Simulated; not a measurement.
# S2F2La2, PBE: a self-consistent calculation at fixed positions

Program: an electronic-structure code (development build), plane waves with its own PAW datasets. The cell is a known structure type with other elements put in, then strained and with its atoms displaced. It was generated, and needn't be a real material.

## Input

Lengths are in Å, energies in eV and positions fractional. Keys for the starting density, mixing and convergence are left out.

```yaml
crystal:
  lattice:
    - [3.912714, -0.001207, -0.012181]
    - [-0.001207, 3.894122, -0.008297]
    - [-0.021797, -0.014846, 6.97968]
  atoms:
    - { symbol: S, position: [0.240345, 0.28952, 0.634339] }
    - { symbol: S, position: [0.747777, 0.749161, 0.342709] }
    - { symbol: F, position: [0.750618, 0.224378, 0.990918] }
    - { symbol: F, position: [0.252971, 0.764168, 0.99869] }
    - { symbol: La, position: [0.238932, 0.242523, 0.236083] }
    - { symbol: La, position: [0.745994, 0.750536, 0.777815] }
kpoints:
  mp_grid: { grid: [5, 5, 3], shift: [0.5, 0.0, 0.5] }
magnetization:
  spin_polarized: false
scf:
  occupations: { method: fermi_dirac }
  lower_state_search: "off"
hamiltonian:
  pseudopotentials: { kind: paw }
  xc: pbe
basis:
  ecutwfc: 420
```

## Result

- Free energy: -15933.6374 eV per cell, -2655.6062 eV per atom (its zero depends on the PAW datasets)
- Energy extrapolated to zero smearing: -15933.6374 eV per cell
- Valence electrons: 48
- k-points at the start of the run: 38
- Spin: not polarised

Electrons near each atom are the smooth valence density's integral over a sphere (radii in Å: S 1.32, F 0.96, La 1.40). The spheres may overlap, only waves up to 11 Å⁻¹ are summed, and the values aren't ionic charges.

| Atom | Electrons |
|---|---|
| S 1 | 5.47 |
| S 2 | 5.48 |
| F 3 | 6.74 |
| F 4 | 6.74 |
| La 5 | 8.23 |
| La 6 | 8.21 |

Long-wave Fourier components of the smooth valence density, as its integral over the cell times exp(-iG·r), in electrons:

| h k l | d, Å | Re | Im |
|---|---|---|---|
| 0 0 1 | 6.979 | 9.26 | -0.13 |
| 1 0 0 | 3.913 | 0.35 | 0.01 |
| 0 1 0 | 3.894 | 0.85 | 0.17 |
| 0 0 2 | 3.490 | 0.17 | 1.35 |
| 1 0 -1 | 3.422 | 4.56 | 1.07 |
| 0 1 -1 | 3.407 | 6.26 | 1.56 |
| 1 0 1 | 3.404 | -4.90 | 0.52 |
| 0 1 1 | 3.394 | -2.18 | 0.04 |
| 1 -1 0 | 2.761 | 1.07 | 1.41 |
| 1 1 0 | 2.759 | -1.12 | 0.18 |
| 1 0 -2 | 2.612 | 5.75 | -0.26 |
| 0 1 -2 | 2.604 | 6.09 | -0.94 |
| 1 0 2 | 2.596 | -6.11 | -0.67 |
| 0 1 2 | 2.593 | -3.65 | 0.21 |

This state isn't known to be the ground state.
